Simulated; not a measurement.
# H2F4Na2, a composed functional: a self-consistent calculation at fixed positions

Program: an electronic-structure code (development build), plane waves with its own PAW datasets. The cell is a slab in vacuum. It was generated, and needn't be a real material.

## Input

Lengths are in Å, energies in eV and positions fractional. Keys for the starting density, mixing and convergence are left out.

```yaml
crystal:
  lattice:
    - [4.990749, 0.0, 0.0]
    - [-1.277216, 3.065257, 0.0]
    - [0.0, 0.0, 17.538965]
  atoms:
    - { symbol: H, position: [0.461654, 0.615465, 0.046345] }
    - { symbol: H, position: [0.312885, 0.999229, 0.211215] }
    - { symbol: F, position: [0.226763, 0.500394, 0.033974] }
    - { symbol: F, position: [0.062978, 0.885003, 0.198362] }
    - { symbol: F, position: [0.703257, 0.737007, 0.060051] }
    - { symbol: F, position: [0.534223, 0.116211, 0.224292] }
    - { symbol: Na, position: [0.873066, 0.305257, 0.127855] }
    - { symbol: Na, position: [0.732921, 0.682625, 0.291249] }
kpoints:
  mp_grid: { grid: [4, 6, 1], shift: [0.5, 0.5, 0.0] }
magnetization:
  spin_polarized: false
scf:
  occupations: { method: fermi_dirac }
  lower_state_search: "off"
hamiltonian:
  pseudopotentials: { kind: paw }
  xc: { exchange: { rpbe: 0.29, rpw86: 0.71 }, correlation: lyp }
basis:
  ecutwfc: 420
```

## Result

- Free energy: -6284.2635 eV per cell, -785.5329 eV per atom (its zero depends on the PAW datasets)
- Energy extrapolated to zero smearing: -6284.2181 eV per cell
- Valence electrons: 48
- k-points at the start of the run: 12
- Spin: not polarised

Electrons near each atom are the smooth valence density's integral over a sphere (radii in Å: H 0.66, F 0.96, Na 1.40). The spheres may overlap, only waves up to 11 Å⁻¹ are summed, and the values aren't ionic charges.

| Atom | Electrons |
|---|---|
| H 1 | 0.96 |
| H 2 | 1.02 |
| F 3 | 6.69 |
| F 4 | 6.77 |
| F 5 | 6.75 |
| F 6 | 6.82 |
| Na 7 | 8.56 |
| Na 8 | 8.37 |

Long-wave Fourier components of the smooth valence density, as its integral over the cell times exp(-iG·r), in electrons:

| h k l | d, Å | Re | Im |
|---|---|---|---|
| 0 0 1 | 17.539 | 21.9 | -33.5 |
| 0 0 2 | 8.770 | -8.26 | -19.2 |
| 0 0 3 | 5.846 | -0.83 | 0.01 |
| 1 0 0 | 4.607 | 2.44 | 11.0 |
| 1 0 1 | 4.456 | 13.8 | -1.04 |
| 1 0 -1 | 4.456 | -7.11 | 2.14 |
| 0 0 4 | 4.385 | 8.35 | -7.14 |
| 1 0 2 | 4.078 | 2.83 | -12.6 |
| 1 0 -2 | 4.078 | -0.97 | -0.94 |
| 1 0 3 | 3.618 | -5.88 | -4.24 |
| 1 0 -3 | 3.618 | -6.83 | 4.99 |
| 0 0 5 | 3.508 | 0.37 | -11.9 |
| 1 -1 0 | 3.177 | 2.62 | -0.50 |
| 1 0 4 | 3.176 | 0.35 | -0.64 |

This state isn't known to be the ground state.
